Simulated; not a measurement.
# Ga2V4O8, r2SCAN: a self-consistent calculation at fixed positions

Program: an electronic-structure code (development build), plane waves with its own PAW datasets. The cell is a known structure type with other elements put in, at an estimated volume. It was generated, and needn't be a real material.

## Input

Lengths are in Å, energies in eV and positions fractional. Keys for the starting density, mixing and convergence are left out.

```yaml
crystal:
  lattice:
    - [0.0, 4.165942, 4.165942]
    - [4.165942, 0.0, 4.165942]
    - [4.165942, 4.165942, 0.0]
  atoms:
    - { symbol: Ga, position: [0.0, 0.0, 0.0] }
    - { symbol: Ga, position: [0.25, 0.25, 0.25] }
    - { symbol: V, position: [0.625, 0.625, 0.625] }
    - { symbol: V, position: [0.125, 0.625, 0.625] }
    - { symbol: V, position: [0.625, 0.625, 0.125] }
    - { symbol: V, position: [0.625, 0.125, 0.625] }
    - { symbol: O, position: [0.376, 0.376, 0.376] }
    - { symbol: O, position: [0.378, 0.874, 0.874] }
    - { symbol: O, position: [0.376, 0.376, 0.872] }
    - { symbol: O, position: [0.874, 0.378, 0.874] }
    - { symbol: O, position: [0.872, 0.376, 0.376] }
    - { symbol: O, position: [0.874, 0.874, 0.874] }
    - { symbol: O, position: [0.376, 0.872, 0.376] }
    - { symbol: O, position: [0.874, 0.874, 0.378] }
kpoints:
  mp_grid: { grid: [4, 4, 4], shift: [0.0, 0.0, 0.0] }
magnetization:
  spin_polarized: false
scf:
  occupations: { method: fermi_dirac }
  lower_state_search: "off"
hamiltonian:
  pseudopotentials: { kind: paw }
  xc: r2scan
basis:
  ecutwfc: 500
```

## Result

- Free energy: -23806.6549 eV per cell, -1700.4753 eV per atom (its zero depends on the PAW datasets)
- Energy extrapolated to zero smearing: -23806.4799 eV per cell
- Valence electrons: 126
- k-points at the start of the run: 8
- Spin: not polarised

Electrons near each atom are the smooth valence density's integral over a sphere (radii in Å: Ga 1.40, V 1.40, O 0.95). The spheres may overlap, only waves up to 11 Å⁻¹ are summed, and the values aren't ionic charges.

| Atom | Electrons |
|---|---|
| Ga 1 | 13.55 |
| Ga 2 | 13.55 |
| V 3 | 12.54 |
| V 4 | 12.54 |
| V 5 | 12.54 |
| V 6 | 12.54 |
| O 7 | 5.81 |
| O 8 | 5.81 |
| O 9 | 5.81 |
| O 10 | 5.81 |
| O 11 | 5.81 |
| O 12 | 5.81 |
| O 13 | 5.81 |
| O 14 | 5.81 |

Long-wave Fourier components of the smooth valence density, as its integral over the cell times exp(-iG·r), in electrons:

| h k l | d, Å | Re | Im |
|---|---|---|---|
| 0 0 1 | 4.810 | -4.41 | 4.41 |
| 0 1 0 | 4.810 | -4.41 | 4.41 |
| 1 0 0 | 4.810 | -4.41 | 4.41 |
| 1 1 1 | 4.810 | -4.41 | -4.41 |
| 0 1 -1 | 2.946 | 17.8 | 0.00 |
| 1 0 -1 | 2.946 | 17.8 | 0.00 |
| 1 1 2 | 2.946 | 17.8 | 0.00 |
| 1 2 1 | 2.946 | 17.8 | 0.00 |
| 1 -1 0 | 2.946 | 17.8 | 0.00 |
| 2 1 1 | 2.946 | 17.8 | 0.00 |
| 0 1 2 | 2.512 | 18.3 | 18.3 |
| 0 2 1 | 2.512 | 18.3 | 18.3 |
| 1 0 2 | 2.512 | 18.3 | 18.3 |
| 1 1 -1 | 2.512 | 18.3 | -18.3 |

This state isn't known to be the ground state.
